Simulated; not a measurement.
# Lu2Br8, a composed functional: a self-consistent calculation at fixed positions

Program: an electronic-structure code (development build), plane waves with its own PAW datasets. The cell is a known structure type with other elements put in, then strained and with its atoms displaced. It was generated, and needn't be a real material.

## Input

Lengths are in Å, energies in eV and positions fractional. Keys for the starting density, mixing and convergence are left out.

```yaml
crystal:
  lattice:
    - [-4.475322, 4.492802, 3.784108]
    - [4.716936, -4.533464, 4.100698]
    - [4.411617, 4.469758, -3.829712]
  atoms:
    - { symbol: Lu, position: [0.068219, 0.825574, 0.198856] }
    - { symbol: Lu, position: [0.842405, 0.071815, 0.734041] }
    - { symbol: Br, position: [0.343911, 0.777148, 0.537156] }
    - { symbol: Br, position: [0.811276, 0.667461, 0.346237] }
    - { symbol: Br, position: [0.796957, 0.820835, 0.898431] }
    - { symbol: Br, position: [0.749392, 0.360982, 0.020154] }
    - { symbol: Br, position: [0.625802, 0.231098, 0.398856] }
    - { symbol: Br, position: [0.234024, 0.631253, 0.917324] }
    - { symbol: Br, position: [0.244477, 0.16114, 0.02808] }
    - { symbol: Br, position: [0.173313, 0.219943, 0.5302] }
kpoints:
  mp_grid: { grid: [3, 3, 3], shift: [0.0, 0.5, 0.5] }
magnetization:
  spin_polarized: false
scf:
  occupations: { method: fermi_dirac, width: 0.0575 }
  lower_state_search: "off"
hamiltonian:
  pseudopotentials: { kind: paw }
  xc: { exchange: { pbe: 0.1, rpbe: 0.9 }, correlation: pbesol }
basis:
  ecutwfc: 420
```

## Result

- Free energy: -51888.1631 eV per cell, -5188.8163 eV per atom (its zero depends on the PAW datasets)
- Energy extrapolated to zero smearing: -51888.0907 eV per cell
- Valence electrons: 106
- k-points at the start of the run: 14
- Spin: not polarised

Electrons near each atom are the smooth valence density's integral over a sphere (radii in Å: Lu 1.40, Br 1.40). The spheres may overlap, only waves up to 11 Å⁻¹ are summed, and the values aren't ionic charges.

| Atom | Electrons |
|---|---|
| Lu 1 | 22.88 |
| Lu 2 | 22.68 |
| Br 3 | 6.04 |
| Br 4 | 6.18 |
| Br 5 | 6.28 |
| Br 6 | 6.06 |
| Br 7 | 5.96 |
| Br 8 | 5.98 |
| Br 9 | 6.07 |
| Br 10 | 6.02 |

Long-wave Fourier components of the smooth valence density, as its integral over the cell times exp(-iG·r), in electrons:

| h k l | d, Å | Re | Im |
|---|---|---|---|
| 1 -1 0 | 6.434 | 4.74 | -6.51 |
| 0 0 1 | 6.347 | 6.58 | -0.20 |
| 0 1 0 | 6.144 | 27.9 | 9.45 |
| 0 1 -1 | 5.944 | -23.9 | -4.15 |
| 1 0 0 | 5.887 | 32.0 | 8.25 |
| 1 0 -1 | 5.789 | 28.3 | 3.41 |
| 1 -1 -1 | 4.558 | 49.7 | -11.5 |
| 1 -1 1 | 4.481 | -45.2 | -7.45 |
| 1 1 -1 | 3.937 | 3.12 | 2.20 |
| 1 -2 0 | 3.716 | -10.4 | 10.9 |
| 0 1 1 | 3.668 | 19.1 | 16.5 |
| 1 -2 1 | 3.650 | -21.5 | 3.99 |
| 1 0 1 | 3.592 | -10.2 | -7.15 |
| 2 -1 0 | 3.546 | -4.86 | -4.70 |

This state isn't known to be the ground state.
